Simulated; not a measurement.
# AgO2Fe, a composed functional: a self-consistent calculation at fixed positions

Program: an electronic-structure code (development build), plane waves with its own PAW datasets. The cell matches entry 4331398 of the Crystallography Open Database, at 1.029 times its volume per atom.

## Input

Lengths are in Å, energies in eV and positions fractional. Keys for the starting density, mixing and convergence are left out.

```yaml
crystal:
  lattice:
    - [3.068359, 0.0, 0.0]
    - [-1.534179, 2.657279, 0.0]
    - [-1.534179, 0.885756, 6.256328]
  atoms:
    - { symbol: Ag, position: [0.0, 0.0, 0.0] }
    - { symbol: O, position: [0.1112, 0.8888, 0.3336] }
    - { symbol: O, position: [0.8888, 0.1112, 0.6664] }
    - { symbol: Fe, position: [0.5, 0.5, 0.5], spin: 4.0 }
kpoints:
  mp_grid: { grid: [7, 7, 3], shift: [0, 0, 0] }
magnetization:
  spin_polarized: true
scf:
  occupations: { method: fermi_dirac }
hamiltonian:
  pseudopotentials: { kind: paw }
  xc: { preset: r2scan0, exx: 0.24 }
basis:
  ecutwfc: 500
```

## Result

- Free energy: -13223.6415 eV per cell, -3305.9104 eV per atom (its zero depends on the PAW datasets)
- Energy extrapolated to zero smearing: -13223.6415 eV per cell
- Valence electrons: 47
- k-points at the start of the run: 44
- Spin: collinear
- Total spin moment of the cell: about 5.0 μB

Electrons near each atom are the smooth valence density's integral over a sphere (radii in Å: Ag 1.40, O 0.95, Fe 1.40). The spheres may overlap, only waves up to 11 Å⁻¹ are summed, and the values aren't ionic charges. The spin moments are the program's own, from other spheres that don't overlap.

| Atom | Electrons | Spin moment, μB |
|---|---|---|
| Ag 1 | 18.12 | 0.02 |
| O 2 | 5.76 | 0.29 |
| O 3 | 5.76 | 0.29 |
| Fe 4 | 15.50 | 4.14 |

Long-wave Fourier components of the smooth valence density, as its integral over the cell times exp(-iG·r), in electrons:

| h k l | d, Å | Re | Im |
|---|---|---|---|
| 0 0 1 | 6.256 | -3.00 | 0.00 |
| 0 0 2 | 3.128 | 19.8 | 0.00 |
| 0 1 0 | 2.631 | 7.40 | 0.00 |
| 1 0 0 | 2.631 | 7.40 | 0.00 |
| 1 -1 -1 | 2.631 | 7.40 | 0.00 |
| 0 1 1 | 2.557 | 22.5 | 0.00 |
| 1 0 -1 | 2.557 | 22.5 | 0.00 |
| 1 -1 0 | 2.557 | 22.5 | 0.00 |
| 0 1 -1 | 2.312 | 12.6 | 0.00 |
| 1 0 1 | 2.312 | 12.6 | 0.00 |
| 1 -1 -2 | 2.312 | 12.6 | 0.00 |
| 0 1 2 | 2.169 | -5.92 | 0.00 |
| 1 0 -2 | 2.169 | -5.92 | 0.00 |
| 1 -1 1 | 2.169 | -5.92 | 0.00 |

This state isn't known to be the ground state. A hybrid can settle in a wrong state on a partly filled d or f shell, so these values are doubtful.
